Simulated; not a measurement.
# Y2Cr2O8Cl, a composed functional +U: a self-consistent calculation at fixed positions

Program: an electronic-structure code (development build), plane waves with its own PAW datasets. The cell is a crystal's, with a point defect. It was generated, and needn't be a real material.

## Input

Lengths are in Å, energies in eV and positions fractional. Keys for the starting density, mixing and convergence are left out.

```yaml
crystal:
  lattice:
    - [-3.73275, 3.806025, 3.365596]
    - [3.64402, -3.755006, 3.206598]
    - [3.817318, 3.839575, -3.307549]
  atoms:
    - { symbol: "Y", position: [0.996844, 0.986779, 0.992899] }
    - { symbol: "Y", position: [0.741026, 0.235507, 0.493915] }
    - { symbol: Cr, position: [0.493701, 0.496903, 0.001711] }
    - { symbol: Cr, position: [0.2469, 0.744596, 0.496596] }
    - { symbol: O, position: [0.524165, 0.331338, 0.181121] }
    - { symbol: O, position: [0.090493, 0.412174, 0.325543] }
    - { symbol: O, position: [0.152849, 0.330211, 0.820907] }
    - { symbol: O, position: [0.081362, 0.760356, 0.680432] }
    - { symbol: O, position: [0.233047, 0.91273, 0.319067] }
    - { symbol: O, position: [0.664309, 0.4857, 0.823719] }
    - { symbol: O, position: [0.610195, 0.929055, 0.688605] }
    - { symbol: O, position: [0.677936, 0.858316, 0.18233] }
    - { symbol: Cl, position: [0.409403, 0.835035, 0.93447] }
kpoints:
  mp_grid: { grid: [4, 4, 4], shift: [0.5, 0.5, 0.0] }
magnetization:
  spin_polarized: false
scf:
  occupations: { method: fermi_dirac }
  lower_state_search: "off"
hamiltonian:
  pseudopotentials: { kind: paw }
  xc: { exchange: r2scan, correlation: pbe }
  hubbard:
    projectors: all-electron-ortho-atomic
    sites: [{ species: Cr, l: d, u_eff: 4.82 }]
basis:
  ecutwfc: 500
```

## Result

- Free energy: -20110.7934 eV per cell, -1546.9841 eV per atom (its zero depends on the PAW datasets)
- Energy extrapolated to zero smearing: -20110.6895 eV per cell
- Valence electrons: 105
- k-points at the start of the run: 32
- Spin: not polarised

Electrons near each atom are the smooth valence density's integral over a sphere (radii in Å: Y 1.40, Cr 1.40, O 0.95, Cl 1.28). The spheres may overlap, only waves up to 11 Å⁻¹ are summed, and the values aren't ionic charges.

| Atom | Electrons |
|---|---|
| Y 1 | 8.56 |
| Y 2 | 8.58 |
| Cr 3 | 15.36 |
| Cr 4 | 15.54 |
| O 5 | 5.70 |
| O 6 | 5.78 |
| O 7 | 5.71 |
| O 8 | 5.75 |
| O 9 | 5.71 |
| O 10 | 5.70 |
| O 11 | 5.69 |
| O 12 | 5.78 |
| Cl 13 | 6.45 |

Eigenvalues of the Hubbard occupation matrices (for one spin):

- Cr 3 3d: 0.27 0.29 0.35 0.36 0.87
- Cr 4 3d: 0.27 0.30 0.34 0.38 0.84

Long-wave Fourier components of the smooth valence density, as its integral over the cell times exp(-iG·r), in electrons:

| h k l | d, Å | Re | Im |
|---|---|---|---|
| 0 0 1 | 5.399 | 5.30 | 2.08 |
| 1 -1 0 | 5.278 | -5.29 | 2.45 |
| 1 0 0 | 5.022 | -10.3 | -8.63 |
| 1 0 -1 | 4.998 | -11.3 | 5.05 |
| 0 1 -1 | 4.944 | -2.22 | -3.29 |
| 0 1 0 | 4.864 | -2.97 | 10.6 |
| 1 -1 1 | 3.822 | 35.9 | 0.59 |
| 1 -1 -1 | 3.729 | 38.1 | 1.39 |
| 1 1 -1 | 3.285 | -1.47 | -3.29 |
| 1 0 1 | 3.045 | -13.6 | 8.65 |
| 0 1 -2 | 3.041 | -8.23 | 11.9 |
| 2 -1 0 | 3.031 | -7.41 | 11.4 |
| 1 0 -2 | 3.029 | -15.1 | -11.4 |
| 2 -1 -1 | 3.002 | -8.07 | -12.5 |

This state isn't known to be the ground state.
